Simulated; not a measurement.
# Au3Eu3Tl3, r2SCAN +U: a self-consistent calculation at fixed positions

Program: an electronic-structure code (development build), plane waves with its own PAW datasets. The cell is a known structure type with other elements put in, then strained and with its atoms displaced. It was generated, and needn't be a real material.

## Input

Lengths are in Å, energies in eV and positions fractional. Keys for the starting density, mixing and convergence are left out.

```yaml
crystal:
  lattice:
    - [7.857031, 0.152742, 0.141175]
    - [-3.796237, 6.81464, 0.081941]
    - [0.076913, 0.095954, 4.308676]
  atoms:
    - { symbol: Au, position: [0.323477, 0.672822, 0.988135] }
    - { symbol: Au, position: [0.675581, 0.322484, 0.002803] }
    - { symbol: Au, position: [0.993372, 0.976094, 0.485697] }
    - { symbol: Eu, position: [0.588708, 0.008943, 0.512055] }
    - { symbol: Eu, position: [0.430241, 0.422099, 0.490347] }
    - { symbol: Eu, position: [0.991467, 0.589733, 0.474672] }
    - { symbol: Tl, position: [0.236497, 0.016372, 0.971889] }
    - { symbol: Tl, position: [0.764471, 0.760682, 0.975368] }
    - { symbol: Tl, position: [0.00829, 0.249398, 0.00648] }
kpoints:
  mp_grid: { grid: [3, 3, 4], shift: [0.0, 0.5, 0.5] }
magnetization:
  spin_polarized: false
scf:
  occupations: { method: fermi_dirac }
hamiltonian:
  pseudopotentials: { kind: paw }
  xc: r2scan
  hubbard:
    projectors: all-electron-ortho-atomic
    sites: [{ species: Au, l: d, u_eff: 6.21 }]
basis:
  ecutwfc: 500
```

## Result

- Free energy: -100187.0233 eV per cell, -11131.8915 eV per atom (its zero depends on the PAW datasets)
- Energy extrapolated to zero smearing: -100186.7893 eV per cell
- Valence electrons: 147
- k-points at the start of the run: 18
- Spin: not polarised

Electrons near each atom are the smooth valence density's integral over a sphere (radii in Å: Au 1.40, Eu 1.40, Tl 1.40). The spheres may overlap, only waves up to 11 Å⁻¹ are summed, and the values aren't ionic charges.

| Atom | Electrons |
|---|---|
| Au 1 | 17.94 |
| Au 2 | 17.99 |
| Au 3 | 18.08 |
| Eu 4 | 14.65 |
| Eu 5 | 14.64 |
| Eu 6 | 14.66 |
| Tl 7 | 11.40 |
| Tl 8 | 11.41 |
| Tl 9 | 11.36 |

Eigenvalues of the Hubbard occupation matrices (for one spin):

- Au 1 5d: 0.97 0.98 0.98 0.98 0.98
- Au 2 5d: 0.97 0.97 0.97 0.98 0.98
- Au 3 5d: 0.96 0.97 0.97 0.98 0.98

Long-wave Fourier components of the smooth valence density, as its integral over the cell times exp(-iG·r), in electrons:

| h k l | d, Å | Re | Im |
|---|---|---|---|
| 1 0 0 | 6.931 | 3.93 | 2.43 |
| 0 1 0 | 6.882 | 2.73 | 1.28 |
| 1 -1 0 | 6.711 | 0.47 | -3.93 |
| 0 0 1 | 4.304 | 5.99 | 0.44 |
| 1 1 0 | 4.027 | 20.7 | 8.92 |
| 2 -1 0 | 3.925 | 21.6 | -7.94 |
| 1 -2 0 | 3.898 | 19.9 | 0.74 |
| 1 0 1 | 3.745 | -6.96 | -6.43 |
| 0 1 1 | 3.722 | -10.9 | -0.29 |
| 1 -1 1 | 3.637 | -12.8 | 3.20 |
| 1 -1 -1 | 3.609 | -11.1 | 3.42 |
| 0 1 -1 | 3.580 | -7.37 | -6.05 |
| 1 0 -1 | 3.573 | -8.33 | 0.78 |
| 2 0 0 | 3.466 | 11.8 | 0.02 |

A later search on this cell and these settings reached a lower state, so the state above isn't the ground state.
